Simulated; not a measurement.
# Mo2Ta2N2, HSE06: a self-consistent calculation at fixed positions

Program: an electronic-structure code (development build), plane waves with its own PAW datasets. The cell matches entry 1525430 of the Crystallography Open Database, at 1.006 times its volume per atom.

## Input

Lengths are in Å, energies in eV and positions fractional. Keys for the starting density, mixing and convergence are left out.

```yaml
crystal:
  lattice:
    - [3.08734, 0.0, 0.0]
    - [0.0, 3.08734, 0.0]
    - [0.0, 0.0, 7.81605]
  atoms:
    - { symbol: Mo, position: [0.0, 0.5, 0.9], spin: 2.0 }
    - { symbol: Mo, position: [0.5, 0.0, 0.1], spin: -2.0 }
    - { symbol: Ta, position: [0.0, 0.5, 0.335] }
    - { symbol: Ta, position: [0.5, 0.0, 0.665] }
    - { symbol: "N", position: [0.0, 0.5, 0.617] }
    - { symbol: "N", position: [0.5, 0.0, 0.383] }
kpoints:
  mp_grid: { grid: [4, 4, 1], shift: [0, 0, 0] }
magnetization:
  spin_polarized: true
scf:
  occupations: { method: gaussian, width: 0.2465 }
hamiltonian:
  pseudopotentials: { kind: paw }
  xc: hse06
basis:
  ecutwfc: 420
```

## Result

The hybrid ran on the mesh above. Its free energy and density were then corrected to a 6×6×3 mesh, by adding the change that a PBE run showed between the two meshes.

- Free energy: -30554.0625 eV per cell, -5092.3437 eV per atom (its zero depends on the PAW datasets)
- Valence electrons: 64
- k-points at the start of the run: 6
- Spin: collinear
- Total spin moment of the cell: about 0.0 μB

Electrons near each atom are the smooth valence density's integral over a sphere (radii in Å: Mo 1.40, Ta 1.40, N 1.02). The spheres may overlap, only waves up to 11 Å⁻¹ are summed, and the values aren't ionic charges. The spin moments are the program's own, from other spheres that don't overlap.

| Atom | Electrons | Spin moment, μB |
|---|---|---|
| Mo 1 | 12.94 | 0.04 |
| Mo 2 | 12.94 | -0.04 |
| Ta 3 | 11.44 | -0.06 |
| Ta 4 | 11.44 | 0.06 |
| N 5 | 5.11 | 0.00 |
| N 6 | 5.11 | 0.00 |

Long-wave Fourier components of the smooth valence density, as its integral over the cell times exp(-iG·r), in electrons:

| h k l | d, Å | Re | Im |
|---|---|---|---|
| 0 0 1 | 7.816 | 1.90 | 0.00 |
| 0 0 2 | 3.908 | -1.32 | 0.00 |
| 0 1 1 | 2.871 | 0.00 | -2.31 |
| 0 1 -1 | 2.871 | 0.00 | 2.31 |
| 1 0 1 | 2.871 | 0.00 | 2.31 |
| 1 0 -1 | 2.871 | 0.00 | -2.31 |
| 0 0 3 | 2.605 | 10.1 | 0.00 |
| 0 1 2 | 2.423 | 0.00 | -14.1 |
| 0 1 -2 | 2.423 | 0.00 | 14.1 |
| 1 0 2 | 2.423 | 0.00 | 14.1 |
| 1 0 -2 | 2.423 | 0.00 | -14.1 |
| 1 1 0 | 2.183 | -22.9 | 0.00 |
| 1 -1 0 | 2.183 | -22.9 | 0.00 |
| 1 1 1 | 2.103 | -0.30 | 0.00 |

This state isn't known to be the ground state.
